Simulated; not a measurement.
# Cl4Bi, PBE: a self-consistent calculation at fixed positions

Program: an electronic-structure code (development build), plane waves with its own PAW datasets. The system is an isolated atom, molecule or cluster in a periodic box.

## Input

Lengths are in Å, energies in eV and positions fractional. Keys for the starting density, mixing and convergence are left out.

```yaml
crystal:
  lattice:
    - [14.720291, 0.0, 0.0]
    - [0.0, 15.275208, 0.0]
    - [0.0, 0.0, 14.26759]
  atoms:
    - { symbol: Cl, position: [0.389418267, 0.624933849, 0.401554394] }
    - { symbol: Bi, position: [0.512550128, 0.511970483, 0.457490683] }
    - { symbol: Cl, position: [0.420204147, 0.511344816, 0.598445606] }
    - { symbol: Cl, position: [0.610794826, 0.620075527, 0.539397365] }
    - { symbol: Cl, position: [0.389205174, 0.375066151, 0.406720348] }
kpoints:
  mp_grid: { grid: [1, 1, 1], shift: [0.0, 0.0, 0.0] }
magnetization:
  spin_polarized: true
scf:
  occupations: { method: fermi_dirac }
hamiltonian:
  pseudopotentials: { kind: paw }
  xc: pbe
basis:
  ecutwfc: 420
```

## Result

- Free energy: -16716.6415 eV per cell, -3343.3283 eV per atom (its zero depends on the PAW datasets)
- Energy extrapolated to zero smearing: -16716.5108 eV per cell
- Valence electrons: 43
- k-points at the start of the run: 1
- Spin: collinear
- Total spin moment of the cell: about -0.7 μB

Electrons near each atom are the smooth valence density's integral over a sphere (radii in Å: Cl 1.28, Bi 1.40). The spheres may overlap, only waves up to 11 Å⁻¹ are summed, and the values aren't ionic charges. The spin moments are the program's own, from other spheres that don't overlap.

| Atom | Electrons | Spin moment, μB |
|---|---|---|
| Cl 1 | 6.06 | -0.08 |
| Bi 2 | 12.66 | 0.00 |
| Cl 3 | 6.14 | -0.09 |
| Cl 4 | 6.14 | -0.06 |
| Cl 5 | 6.00 | -0.37 |

Long-wave Fourier components of the smooth valence density, as its integral over the cell times exp(-iG·r), in electrons:

| h k l | d, Å | Re | Im |
|---|---|---|---|
| 0 1 0 | 15.275 | -35.8 | 6.33 |
| 1 0 0 | 14.720 | -36.0 | -6.68 |
| 0 0 1 | 14.268 | -37.2 | -5.82 |
| 1 1 0 | 10.600 | 27.6 | 0.12 |
| 1 -1 0 | 10.600 | 33.3 | 10.1 |
| 0 1 1 | 10.427 | 30.1 | -1.90 |
| 0 1 -1 | 10.427 | 32.1 | -9.65 |
| 1 0 1 | 10.245 | 27.5 | 9.25 |
| 1 0 -1 | 10.245 | 35.1 | -0.21 |
| 1 1 1 | 8.508 | -21.1 | -2.78 |
| 1 1 -1 | 8.508 | -26.7 | 4.98 |
| 1 -1 1 | 8.508 | -28.0 | -10.7 |
| 1 -1 -1 | 8.508 | -30.7 | -5.39 |
| 0 2 0 | 7.638 | 19.4 | -9.26 |

This state isn't known to be the ground state.
